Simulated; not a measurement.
# Pt3In3Er3, PBE: a self-consistent calculation at fixed positions

Program: an electronic-structure code (development build), plane waves with its own PAW datasets. The cell is a known structure type with other elements put in, then strained and with its atoms displaced. It was generated, and needn't be a real material.

## Input

Lengths are in Å, energies in eV and positions fractional. Keys for the starting density, mixing and convergence are left out.

```yaml
crystal:
  lattice:
    - [3.684592, 6.349795, 0.009866]
    - [-3.699873, 6.358618, 0.037944]
    - [-0.014523, 0.014277, 3.813811]
  atoms:
    - { symbol: Pt, position: [0.002273, 0.0041, 0.494083] }
    - { symbol: In, position: [0.249624, 0.752823, 0.99089] }
    - { symbol: In, position: [0.764212, 0.000803, 0.008316] }
    - { symbol: In, position: [0.995727, 0.254039, 0.008934] }
    - { symbol: Er, position: [0.585259, 0.409067, 0.493189] }
    - { symbol: Er, position: [0.412202, 0.005907, 0.507044] }
    - { symbol: Er, position: [0.994592, 0.581253, 0.499867] }
    - { symbol: Pt, position: [0.348153, 0.326396, 0.010536] }
    - { symbol: Pt, position: [0.665852, 0.676719, 0.995565] }
kpoints:
  mp_grid: { grid: [3, 3, 5], shift: [0.0, 0.5, 0.5] }
magnetization:
  spin_polarized: false
scf:
  occupations: { method: fermi_dirac }
  lower_state_search: "off"
hamiltonian:
  pseudopotentials: { kind: paw }
  xc: pbe
basis:
  ecutwfc: 420
```

## Result

- Free energy: -90628.1343 eV per cell, -10069.7927 eV per atom (its zero depends on the PAW datasets)
- Energy extrapolated to zero smearing: -90627.3155 eV per cell
- Valence electrons: 159
- k-points at the start of the run: 23
- Spin: not polarised

Electrons near each atom are the smooth valence density's integral over a sphere (radii in Å: Pt 1.40, In 1.40, Er 1.40). The spheres may overlap, only waves up to 11 Å⁻¹ are summed, and the values aren't ionic charges.

| Atom | Electrons |
|---|---|
| Pt 1 | 17.34 |
| In 2 | 11.73 |
| In 3 | 11.79 |
| In 4 | 11.77 |
| Er 5 | 20.14 |
| Er 6 | 20.14 |
| Er 7 | 20.12 |
| Pt 8 | 17.12 |
| Pt 9 | 17.11 |

Long-wave Fourier components of the smooth valence density, as its integral over the cell times exp(-iG·r), in electrons:

| h k l | d, Å | Re | Im |
|---|---|---|---|
| 0 1 0 | 6.391 | -1.37 | -2.09 |
| 1 0 0 | 6.378 | -3.05 | 1.20 |
| 1 1 0 | 6.354 | -2.71 | 0.05 |
| 0 0 1 | 3.814 | -9.60 | -1.45 |
| 1 -1 0 | 3.692 | 9.41 | -15.4 |
| 1 2 0 | 3.678 | 11.6 | -15.1 |
| 2 1 0 | 3.671 | 8.39 | 9.86 |
| 0 1 1 | 3.290 | -5.70 | 2.37 |
| 1 1 1 | 3.281 | -1.76 | -0.18 |
| 1 0 -1 | 3.277 | -5.42 | 1.30 |
| 1 0 1 | 3.269 | -4.07 | -0.05 |
| 0 1 -1 | 3.260 | -1.14 | 1.14 |
| 1 1 -1 | 3.259 | -4.31 | 1.97 |
| 0 2 0 | 3.196 | 19.3 | 0.03 |

This state isn't known to be the ground state.
